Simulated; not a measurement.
# RbLuO2, a composed functional: a self-consistent calculation at fixed positions

Program: an electronic-structure code (development build), plane waves with its own PAW datasets. The cell matches entry 1528053 of the Crystallography Open Database, at 1.045 times its volume per atom.

## Input

Lengths are in Å, energies in eV and positions fractional. Keys for the starting density, mixing and convergence are left out.

```yaml
crystal:
  lattice:
    - [1.72507953, 0.99597974, 6.47750111]
    - [-1.72507953, 0.99597974, 6.47750111]
    - [0.0, -1.99194933, 6.47750111]
  atoms:
    - { symbol: Rb, position: [0.0, 0.0, 0.0] }
    - { symbol: Lu, position: [0.5, 0.5, 0.5] }
    - { symbol: O, position: [0.223, 0.223, 0.223] }
    - { symbol: O, position: [0.777, 0.777, 0.777] }
kpoints:
  mp_grid: { grid: [6, 6, 6], shift: [0.5, 0.5, 0.5] }
magnetization:
  spin_polarized: false
scf:
  occupations: { method: fermi_dirac }
  lower_state_search: "off"
hamiltonian:
  pseudopotentials: { kind: paw }
  xc: { exchange: r2scan, correlation: pbesol }
basis:
  ecutwfc: 500
```

## Result

- Free energy: -19186.7375 eV per cell, -4796.6844 eV per atom (its zero depends on the PAW datasets)
- Energy extrapolated to zero smearing: -19186.7375 eV per cell
- Valence electrons: 46
- k-points at the start of the run: 28
- Spin: not polarised

Electrons near each atom are the smooth valence density's integral over a sphere (radii in Å: Rb 1.40, Lu 1.40, O 0.95). The spheres may overlap, only waves up to 11 Å⁻¹ are summed, and the values aren't ionic charges.

| Atom | Electrons |
|---|---|
| Rb 1 | 7.52 |
| Lu 2 | 23.02 |
| O 3 | 5.73 |
| O 4 | 5.73 |

Long-wave Fourier components of the smooth valence density, as its integral over the cell times exp(-iG·r), in electrons:

| h k l | d, Å | Re | Im |
|---|---|---|---|
| 1 1 1 | 6.478 | -20.9 | 0.00 |
| 2 2 2 | 3.239 | 17.4 | 0.00 |
| 0 1 0 | 2.953 | -11.4 | 0.00 |
| 1 0 0 | 2.953 | -11.4 | 0.00 |
| 0 0 1 | 2.953 | -11.4 | 0.00 |
| 0 1 1 | 2.856 | 12.2 | 0.00 |
| 1 0 1 | 2.856 | 12.2 | 0.00 |
| 1 1 0 | 2.856 | 12.2 | 0.00 |
| 1 1 2 | 2.545 | 25.2 | 0.00 |
| 1 2 1 | 2.545 | 25.2 | 0.00 |
| 2 1 1 | 2.545 | 25.2 | 0.00 |
| 1 2 2 | 2.369 | -6.27 | 0.00 |
| 2 1 2 | 2.369 | -6.27 | 0.00 |
| 2 2 1 | 2.369 | -6.27 | 0.00 |

This state isn't known to be the ground state.
